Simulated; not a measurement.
# Ce3Te3Cd3, a composed functional +U: a self-consistent calculation at fixed positions

Program: an electronic-structure code (development build), plane waves with its own PAW datasets. The cell is a known structure type with other elements put in, at an estimated volume. It was generated, and needn't be a real material.

## Input

Lengths are in Å, energies in eV and positions fractional. Keys for the starting density, mixing and convergence are left out.

```yaml
crystal:
  lattice:
    - [4.401881, 7.624278, 0.0]
    - [-4.401881, 7.624278, 0.0]
    - [0.0, 0.0, 4.708458]
  atoms:
    - { symbol: Ce, position: [0.58362, 0.41638, 0.5] }
    - { symbol: Ce, position: [0.41638, 0.0, 0.5] }
    - { symbol: Ce, position: [0.0, 0.58362, 0.5] }
    - { symbol: Te, position: [0.0, 0.0, 0.5] }
    - { symbol: Cd, position: [0.2375, 0.7625, 0.0] }
    - { symbol: Cd, position: [0.7625, 0.0, 0.0] }
    - { symbol: Cd, position: [0.0, 0.2375, 0.0] }
    - { symbol: Te, position: [0.3333, 0.3334, 0.0] }
    - { symbol: Te, position: [0.6667, 0.6666, 0.0] }
kpoints:
  mp_grid: { grid: [3, 3, 4], shift: [0.0, 0.0, 0.5] }
magnetization:
  spin_polarized: false
scf:
  occupations: { method: cold, width: 0.0265 }
hamiltonian:
  pseudopotentials: { kind: paw }
  xc: { exchange: r2scan, correlation: pbe }
  hubbard:
    projectors: all-electron-ortho-atomic
    sites: [{ species: Te, l: p, u_eff: 2.91 }]
basis:
  ecutwfc: 500
```

## Result

- Free energy: -65551.9415 eV per cell, -7283.5491 eV per atom (its zero depends on the PAW datasets)
- Energy extrapolated to zero smearing: -65551.9404 eV per cell
- Valence electrons: 144
- k-points at the start of the run: 8
- Spin: not polarised

Electrons near each atom are the smooth valence density's integral over a sphere (radii in Å: Ce 1.40, Te 1.40, Cd 1.40). The spheres may overlap, only waves up to 11 Å⁻¹ are summed, and the values aren't ionic charges.

| Atom | Electrons |
|---|---|
| Ce 1 | 9.15 |
| Ce 2 | 9.15 |
| Ce 3 | 9.15 |
| Te 4 | 14.14 |
| Cd 5 | 18.61 |
| Cd 6 | 18.61 |
| Cd 7 | 18.61 |
| Te 8 | 14.16 |
| Te 9 | 14.16 |

Eigenvalues of the Hubbard occupation matrices (for one spin):

- Te 4 5p: 0.83 0.83 0.85
- Te 8 5p: 0.80 0.81 0.81
- Te 9 5p: 0.80 0.81 0.81

Long-wave Fourier components of the smooth valence density, as its integral over the cell times exp(-iG·r), in electrons:

| h k l | d, Å | Re | Im |
|---|---|---|---|
| 0 1 0 | 7.624 | 14.3 | 0.00 |
| 1 0 0 | 7.624 | 14.3 | 0.00 |
| 1 1 0 | 7.624 | 14.3 | 0.00 |
| 0 0 1 | 4.708 | 40.1 | 0.00 |
| 1 2 0 | 4.402 | 14.2 | 16.6 |
| 1 -1 0 | 4.402 | 14.2 | 16.6 |
| 2 1 0 | 4.402 | 14.2 | -16.6 |
| 0 1 1 | 4.006 | -0.40 | 0.00 |
| 0 1 -1 | 4.006 | -0.40 | 0.00 |
| 1 0 1 | 4.006 | -0.39 | 0.00 |
| 1 0 -1 | 4.006 | -0.39 | 0.00 |
| 1 1 1 | 4.006 | -0.39 | 0.00 |
| 1 1 -1 | 4.006 | -0.39 | 0.00 |
| 0 2 0 | 3.812 | -2.59 | 0.00 |

This state isn't known to be the ground state.
